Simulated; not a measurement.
# OC3SnH6, PBE: a self-consistent calculation at fixed positions

Program: an electronic-structure code (development build), plane waves with its own PAW datasets. The system is an isolated atom, molecule or cluster in a periodic box.

## Input

Lengths are in Å, energies in eV and positions fractional. Keys for the starting density, mixing and convergence are left out.

```yaml
crystal:
  lattice:
    - [11.167271, 0.0, 0.0]
    - [0.0, 14.537342, 0.0]
    - [0.0, 0.0, 10.991984]
  atoms:
    - { symbol: O, position: [0.453852255, 0.68494993, 0.357309958] }
    - { symbol: C, position: [0.412644922, 0.615138596, 0.442035891] }
    - { symbol: C, position: [0.467435032, 0.535324026, 0.440752932] }
    - { symbol: Sn, position: [0.541968149, 0.418935091, 0.443561844] }
    - { symbol: C, position: [0.481855608, 0.313406268, 0.564464137] }
    - { symbol: H, position: [0.408247514, 0.737742391, 0.379215263] }
    - { symbol: H, position: [0.341401987, 0.629148606, 0.501772353] }
    - { symbol: H, position: [0.658598013, 0.397336887, 0.34684628] }
    - { symbol: H, position: [0.469553793, 0.344321089, 0.65315372] }
    - { symbol: H, position: [0.549700079, 0.262257609, 0.57361973] }
    - { symbol: H, position: [0.39982529, 0.283370296, 0.535363143] }
kpoints:
  mp_grid: { grid: [1, 1, 1], shift: [0.0, 0.0, 0.0] }
magnetization:
  spin_polarized: false
scf:
  occupations: { method: fermi_dirac }
  lower_state_search: "off"
hamiltonian:
  pseudopotentials: { kind: paw }
  xc: pbe
basis:
  ecutwfc: 420
```

## Result

- Free energy: -7433.8754 eV per cell, -675.8069 eV per atom (its zero depends on the PAW datasets)
- Energy extrapolated to zero smearing: -7433.7890 eV per cell
- Valence electrons: 38
- k-points at the start of the run: 1
- Spin: not polarised

Electrons near each atom are the smooth valence density's integral over a sphere (radii in Å: O 0.95, C 1.06, Sn 1.40, H 0.66). The spheres may overlap, only waves up to 11 Å⁻¹ are summed, and the values aren't ionic charges.

| Atom | Electrons |
|---|---|
| O 1 | 5.90 |
| C 2 | 4.70 |
| C 3 | 4.32 |
| Sn 4 | 12.66 |
| C 5 | 4.48 |
| H 6 | 1.10 |
| H 7 | 0.92 |
| H 8 | 0.65 |
| H 9 | 0.88 |
| H 10 | 0.90 |
| H 11 | 0.90 |

Long-wave Fourier components of the smooth valence density, as its integral over the cell times exp(-iG·r), in electrons:

| h k l | d, Å | Re | Im |
|---|---|---|---|
| 0 1 0 | 14.537 | -24.9 | -2.84 |
| 1 0 0 | 11.167 | -33.9 | -2.34 |
| 0 0 1 | 10.992 | -31.3 | -10.6 |
| 1 1 0 | 8.856 | 27.5 | 3.23 |
| 1 -1 0 | 8.856 | 17.0 | -2.65 |
| 0 1 1 | 8.768 | 27.2 | 11.6 |
| 0 1 -1 | 8.768 | 15.1 | -3.92 |
| 1 0 1 | 7.834 | 27.6 | 11.0 |
| 1 0 -1 | 7.834 | 28.4 | -7.39 |
| 0 2 0 | 7.269 | 1.23 | 4.86 |
| 1 1 1 | 6.896 | -29.0 | -14.2 |
| 1 1 -1 | 6.896 | -16.9 | 5.73 |
| 1 -1 1 | 6.896 | -9.52 | 0.00 |
| 1 -1 -1 | 6.896 | -20.2 | 7.25 |

This state isn't known to be the ground state.
